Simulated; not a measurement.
# F6KTl2Mo, a composed functional: a self-consistent calculation at fixed positions

Program: an electronic-structure code (development build), plane waves with its own PAW datasets. The cell is disordered. It was generated, and needn't be a real material.

## Input

Lengths are in Å, energies in eV and positions fractional. Keys for the starting density, mixing and convergence are left out.

```yaml
crystal:
  lattice:
    - [6.669553, -1.111686, 0.616051]
    - [-0.31584, 5.191773, -0.534869]
    - [0.952291, -0.410798, 5.400137]
  atoms:
    - { symbol: F, position: [0.373554, 0.105099, 0.992286] }
    - { symbol: F, position: [0.241088, 0.679758, 0.772817] }
    - { symbol: F, position: [0.834153, 0.874961, 0.860461] }
    - { symbol: F, position: [0.958888, 0.052769, 0.121619] }
    - { symbol: F, position: [0.56691, 0.075296, 0.679387] }
    - { symbol: F, position: [0.954447, 0.832468, 0.525723] }
    - { symbol: K, position: [0.627394, 0.627375, 0.29544] }
    - { symbol: Tl, position: [0.131734, 0.518303, 0.192312] }
    - { symbol: Tl, position: [0.299841, 0.067286, 0.452949] }
    - { symbol: Mo, position: [0.918994, 0.333292, 0.728756] }
kpoints:
  mp_grid: { grid: [3, 4, 4], shift: [0.5, 0.5, 0.0] }
magnetization:
  spin_polarized: false
scf:
  occupations: { method: fermi_dirac }
  lower_state_search: "off"
hamiltonian:
  pseudopotentials: { kind: paw }
  xc:
    exchange: { pbe: { weight: 1.0, kappa: 1.053, mu: 0.1424 } }
    correlation: { pbe: { weight: 1.0, beta: 0.0799 } }
basis:
  ecutwfc: 420
```

## Result

- Free energy: -33825.7795 eV per cell, -3382.5780 eV per atom (its zero depends on the PAW datasets)
- Energy extrapolated to zero smearing: -33825.5734 eV per cell
- Valence electrons: 91
- k-points at the start of the run: 24
- Spin: not polarised

Electrons near each atom are the smooth valence density's integral over a sphere (radii in Å: F 0.96, K 1.40, Tl 1.40, Mo 1.40). The spheres may overlap, only waves up to 11 Å⁻¹ are summed, and the values aren't ionic charges.

| Atom | Electrons |
|---|---|
| F 1 | 6.58 |
| F 2 | 6.58 |
| F 3 | 6.58 |
| F 4 | 6.57 |
| F 5 | 6.58 |
| F 6 | 6.65 |
| K 7 | 7.83 |
| Tl 8 | 11.18 |
| Tl 9 | 11.18 |
| Mo 10 | 11.92 |

Long-wave Fourier components of the smooth valence density, as its integral over the cell times exp(-iG·r), in electrons:

| h k l | d, Å | Re | Im |
|---|---|---|---|
| 1 0 0 | 6.414 | 15.0 | -6.82 |
| 0 0 1 | 5.247 | -2.48 | 5.78 |
| 0 1 0 | 5.043 | 11.1 | -0.43 |
| 1 0 1 | 4.641 | -5.07 | 2.77 |
| 1 -1 0 | 4.394 | -5.19 | -1.36 |
| 1 -1 1 | 3.952 | -1.64 | -6.02 |
| 0 1 -1 | 3.900 | -6.50 | -9.42 |
| 1 0 -1 | 3.655 | 10.6 | -1.38 |
| 1 1 0 | 3.641 | -9.39 | 3.47 |
| 0 1 1 | 3.420 | 1.09 | 4.71 |
| 2 0 0 | 3.207 | 2.43 | 9.90 |
| 2 0 1 | 3.084 | -15.5 | 3.10 |
| 1 1 1 | 3.051 | -3.34 | 6.97 |
| 2 -1 1 | 3.003 | 7.60 | 18.2 |

This state isn't known to be the ground state.
